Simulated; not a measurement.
# Ge2Zn2P4, a composed functional: a self-consistent calculation at fixed positions

Program: an electronic-structure code (development build), plane waves with its own PAW datasets. The cell is strained, with displaced atoms. It was generated, and needn't be a real material.

## Input

Lengths are in Å, energies in eV and positions fractional. Keys for the starting density, mixing and convergence are left out.

```yaml
crystal:
  lattice:
    - [0.033778, 5.343655, -0.010578]
    - [5.558811, 0.033778, -0.023394]
    - [2.819345, 2.69914, -5.377042]
  atoms:
    - { symbol: Ge, position: [0.49949, 0.516065, 0.007542] }
    - { symbol: Ge, position: [0.262258, 0.776777, 0.472905] }
    - { symbol: Zn, position: [0.031545, 0.01146, 0.004042] }
    - { symbol: Zn, position: [0.765919, 0.249672, 0.510364] }
    - { symbol: P, position: [0.373541, 0.367322, 0.763294] }
    - { symbol: P, position: [0.602082, 0.124521, 0.248063] }
    - { symbol: P, position: [0.878913, 0.871544, 0.73884] }
    - { symbol: P, position: [0.147959, 0.625086, 0.243629] }
kpoints:
  mp_grid: { grid: [2, 2, 2], shift: [0, 0, 0] }
magnetization:
  spin_polarized: false
scf:
  occupations: { method: gaussian, width: 0.0231 }
hamiltonian:
  pseudopotentials: { kind: paw }
  xc:
    exchange: pbe
    correlation: pbe
    exx: [{ coeff: 0.234, omega: 1.121 }, { coeff: 0.094 }]
basis:
  ecutwfc: 420
```

## Result

The hybrid ran on the mesh above. Its free energy and density were then corrected to a 4×4×4 mesh, by adding the change that a PBE run showed between the two meshes.

- Free energy: -18254.0447 eV per cell, -2281.7556 eV per atom (its zero depends on the PAW datasets)
- Valence electrons: 72
- k-points at the start of the run: 8
- Spin: not polarised

Electrons near each atom are the smooth valence density's integral over a sphere (radii in Å: Ge 1.40, Zn 1.40, P 1.39). The spheres may overlap, only waves up to 11 Å⁻¹ are summed, and the values aren't ionic charges.

| Atom | Electrons |
|---|---|
| Ge 1 | 13.35 |
| Ge 2 | 13.29 |
| Zn 3 | 11.57 |
| Zn 4 | 11.53 |
| P 5 | 4.66 |
| P 6 | 4.78 |
| P 7 | 4.70 |
| P 8 | 4.84 |

Long-wave Fourier components of the smooth valence density, as its integral over the cell times exp(-iG·r), in electrons:

| h k l | d, Å | Re | Im |
|---|---|---|---|
| 0 0 1 | 5.360 | 0.41 | -2.18 |
| 0 1 1 | 4.952 | -1.14 | -1.07 |
| 0 1 0 | 4.918 | 0.59 | 1.74 |
| 1 0 1 | 4.790 | -5.42 | 0.17 |
| 1 0 0 | 4.775 | -2.20 | -4.32 |
| 1 1 1 | 3.876 | -0.39 | -1.93 |
| 1 -1 0 | 3.829 | -0.02 | -0.30 |
| 1 1 2 | 3.154 | 36.5 | -13.6 |
| 1 1 0 | 3.128 | 36.2 | 1.43 |
| 1 -1 -1 | 3.120 | 36.5 | -8.30 |
| 1 -1 1 | 3.111 | 36.4 | 8.12 |
| 0 1 2 | 3.017 | -3.30 | 1.59 |
| 0 1 -1 | 2.994 | -5.16 | -0.69 |
| 1 0 2 | 2.976 | 3.68 | -2.27 |

This state isn't known to be the ground state.
